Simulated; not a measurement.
# ZrAgCu2, PBE: a self-consistent calculation at fixed positions

Program: an electronic-structure code (development build), plane waves with its own PAW datasets. The cell is a known structure type with other elements put in, then strained and with its atoms displaced. It was generated, and needn't be a real material.

## Input

Lengths are in Å, energies in eV and positions fractional. Keys for the starting density, mixing and convergence are left out.

```yaml
crystal:
  lattice:
    - [0.014285, 3.107187, 3.190169]
    - [3.239936, 0.00158, 3.202874]
    - [3.244654, 3.12461, -0.003138]
  atoms:
    - { symbol: Zr, position: [0.02246, 0.909653, 0.043281] }
    - { symbol: Ag, position: [0.578331, 0.562772, 0.467737] }
    - { symbol: Cu, position: [0.276787, 0.166743, 0.283224], spin: 1, spin_axis: [-0.41196, -0.39855, -0.81942] }
    - { symbol: Cu, position: [0.715602, 0.803717, 0.764523], spin: 1, spin_axis: [-0.66975, 0.67343, 0.31293] }
kpoints:
  mp_grid: { grid: [5, 5, 5], shift: [0.5, 0.5, 0.0] }
magnetization:
  noncollinear: true
  spin_orbit: false
scf:
  occupations: { method: fermi_dirac }
hamiltonian:
  pseudopotentials: { kind: paw }
  xc: pbe
basis:
  ecutwfc: 420
```

## Result

- Free energy: -25023.6453 eV per cell, -6255.9113 eV per atom (its zero depends on the PAW datasets)
- Energy extrapolated to zero smearing: -25023.5982 eV per cell
- Valence electrons: 69
- k-points at the start of the run: 63
- Spin: spinor wavefunctions, with every site's spin moment under 0.01 μB

Electrons near each atom are the smooth valence density's integral over a sphere (radii in Å: Zr 1.40, Ag 1.40, Cu 1.40). The spheres may overlap, only waves up to 11 Å⁻¹ are summed, and the values aren't ionic charges.

| Atom | Electrons |
|---|---|
| Zr 1 | 10.13 |
| Ag 2 | 18.46 |
| Cu 3 | 18.80 |
| Cu 4 | 18.70 |

Long-wave Fourier components of the smooth valence density, as its integral over the cell times exp(-iG·r), in electrons:

| h k l | d, Å | Re | Im |
|---|---|---|---|
| 0 0 1 | 3.684 | -8.88 | -4.57 |
| 1 1 1 | 3.678 | -9.58 | 10.4 |
| 0 1 0 | 3.676 | 6.01 | 10.7 |
| 1 0 0 | 3.657 | -11.5 | 5.60 |
| 0 1 1 | 3.235 | -8.84 | 0.95 |
| 1 1 0 | 3.198 | -14.9 | -11.0 |
| 1 0 1 | 3.115 | -10.4 | -2.55 |
| 1 2 1 | 2.278 | 27.9 | -4.71 |
| 1 0 -1 | 2.271 | 35.6 | -1.44 |
| 1 1 2 | 2.251 | 36.5 | -9.38 |
| 1 -1 0 | 2.237 | 32.4 | -4.85 |
| 0 1 -1 | 2.237 | 31.5 | 2.76 |
| 2 1 1 | 2.226 | 31.9 | -8.93 |
| 1 2 2 | 1.946 | 9.18 | 6.41 |

This state isn't known to be the ground state.
